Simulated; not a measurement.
# Ir2Cr6, a composed functional: a self-consistent calculation at fixed positions

Program: an electronic-structure code (development build), plane waves with its own PAW datasets. The cell is strained, with displaced atoms. It was generated, and needn't be a real material.

## Input

Lengths are in Å, energies in eV and positions fractional. Keys for the starting density, mixing and convergence are left out.

```yaml
crystal:
  lattice:
    - [4.671149, -0.000448, -0.005729]
    - [-0.000448, 4.666471, 0.002081]
    - [-0.005729, 0.002081, 4.656692]
  atoms:
    - { symbol: Ir, position: [0.033741, 0.014408, 0.000924] }
    - { symbol: Ir, position: [0.499374, 0.476393, 0.494948] }
    - { symbol: Cr, position: [0.259002, 0.017537, 0.482904] }
    - { symbol: Cr, position: [0.476968, 0.78644, 0.992526] }
    - { symbol: Cr, position: [0.735734, 0.973019, 0.474665] }
    - { symbol: Cr, position: [0.482795, 0.249041, 0.002648] }
    - { symbol: Cr, position: [0.95238, 0.495995, 0.732979] }
    - { symbol: Cr, position: [0.041762, 0.508361, 0.215186] }
kpoints:
  mp_grid: { grid: [4, 4, 4], shift: [0.5, 0.0, 0.0] }
magnetization:
  spin_polarized: false
scf:
  occupations: { method: fermi_dirac }
  lower_state_search: "off"
hamiltonian:
  pseudopotentials: { kind: paw }
  xc: { exchange: pbe, correlation: none }
basis:
  ecutwfc: 420
```

## Result

- Free energy: -43699.5801 eV per cell, -5462.4475 eV per atom (its zero depends on the PAW datasets)
- Energy extrapolated to zero smearing: -43699.3979 eV per cell
- Valence electrons: 118
- k-points at the start of the run: 32
- Spin: not polarised

Electrons near each atom are the smooth valence density's integral over a sphere (radii in Å: Ir 1.40, Cr 1.40). The spheres may overlap, only waves up to 11 Å⁻¹ are summed, and the values aren't ionic charges.

| Atom | Electrons |
|---|---|
| Ir 1 | 16.46 |
| Ir 2 | 16.38 |
| Cr 3 | 14.04 |
| Cr 4 | 14.04 |
| Cr 5 | 13.85 |
| Cr 6 | 14.14 |
| Cr 7 | 13.86 |
| Cr 8 | 13.94 |

Long-wave Fourier components of the smooth valence density, as its integral over the cell times exp(-iG·r), in electrons:

| h k l | d, Å | Re | Im |
|---|---|---|---|
| 1 0 0 | 4.671 | -2.75 | -5.46 |
| 0 1 0 | 4.667 | 2.61 | -2.50 |
| 0 0 1 | 4.657 | 1.52 | -3.05 |
| 1 0 -1 | 3.302 | 9.07 | -5.85 |
| 1 -1 0 | 3.302 | 0.72 | -4.18 |
| 1 1 0 | 3.301 | -4.20 | -1.91 |
| 0 1 1 | 3.298 | 3.34 | -2.53 |
| 0 1 -1 | 3.295 | 2.87 | 2.35 |
| 1 0 1 | 3.294 | -0.80 | -5.31 |
| 1 -1 -1 | 2.696 | -8.41 | 1.04 |
| 1 1 -1 | 2.694 | -5.73 | -2.93 |
| 1 1 1 | 2.692 | 7.05 | -2.85 |
| 1 -1 1 | 2.690 | -0.40 | -0.32 |
| 2 0 0 | 2.336 | 26.8 | 0.89 |

This state isn't known to be the ground state.
